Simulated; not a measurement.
# SAg, a composed functional: a self-consistent calculation at fixed positions

Program: an electronic-structure code (development build), plane waves with its own PAW datasets. The system is an isolated atom, molecule or cluster in a periodic box.

## Input

Lengths are in Å, energies in eV and positions fractional. Keys for the starting density, mixing and convergence are left out.

```yaml
crystal:
  lattice:
    - [13.087774, 0.0, 0.0]
    - [0.0, 13.693303, 0.0]
    - [0.0, 0.0, 12.05392]
  atoms:
    - { symbol: S, position: [0.114332, 0.707269, 0.853042] }
    - { symbol: Ag, position: [0.287977, 0.565571, 0.801613] }
kpoints:
  mp_grid: { grid: [1, 1, 1], shift: [0.0, 0.0, 0.0] }
magnetization:
  spin_polarized: false
scf:
  occupations: { method: fermi_dirac, width: 0.0806 }
  lower_state_search: "off"
hamiltonian:
  pseudopotentials: { kind: paw }
  xc: { exchange: r2scan, correlation: pbesol }
basis:
  ecutwfc: 500
```

## Result

- Free energy: -8515.8439 eV per cell, -4257.9220 eV per atom (its zero depends on the PAW datasets)
- Energy extrapolated to zero smearing: -8515.7532 eV per cell
- Valence electrons: 25
- k-points at the start of the run: 1
- Spin: not polarised

Electrons near each atom are the smooth valence density's integral over a sphere (radii in Å: S 1.32, Ag 1.40). The spheres may overlap, only waves up to 11 Å⁻¹ are summed, and the values aren't ionic charges.

| Atom | Electrons |
|---|---|
| S 1 | 4.86 |
| Ag 2 | 17.72 |

Long-wave Fourier components of the smooth valence density, as its integral over the cell times exp(-iG·r), in electrons:

| h k l | d, Å | Re | Im |
|---|---|---|---|
| 0 1 0 | 13.693 | -18.3 | 13.2 |
| 1 0 0 | 13.088 | 0.32 | -21.7 |
| 0 0 1 | 12.054 | 9.41 | 22.0 |
| 1 1 0 | 9.461 | 13.3 | 19.4 |
| 1 -1 0 | 9.461 | -8.06 | 14.4 |
| 0 1 1 | 9.048 | -17.3 | -11.0 |
| 0 1 -1 | 9.048 | 5.07 | 22.3 |
| 1 0 1 | 8.866 | 20.6 | -8.28 |
| 1 0 -1 | 8.866 | -18.1 | -7.30 |
| 1 1 1 | 7.442 | -12.2 | 19.2 |
| 1 1 -1 | 7.442 | 21.8 | -4.49 |
| 1 -1 1 | 7.442 | -17.6 | -2.92 |
| 1 -1 -1 | 7.442 | 10.1 | 10.3 |
| 0 2 0 | 6.847 | 7.06 | -15.4 |

This state isn't known to be the ground state.
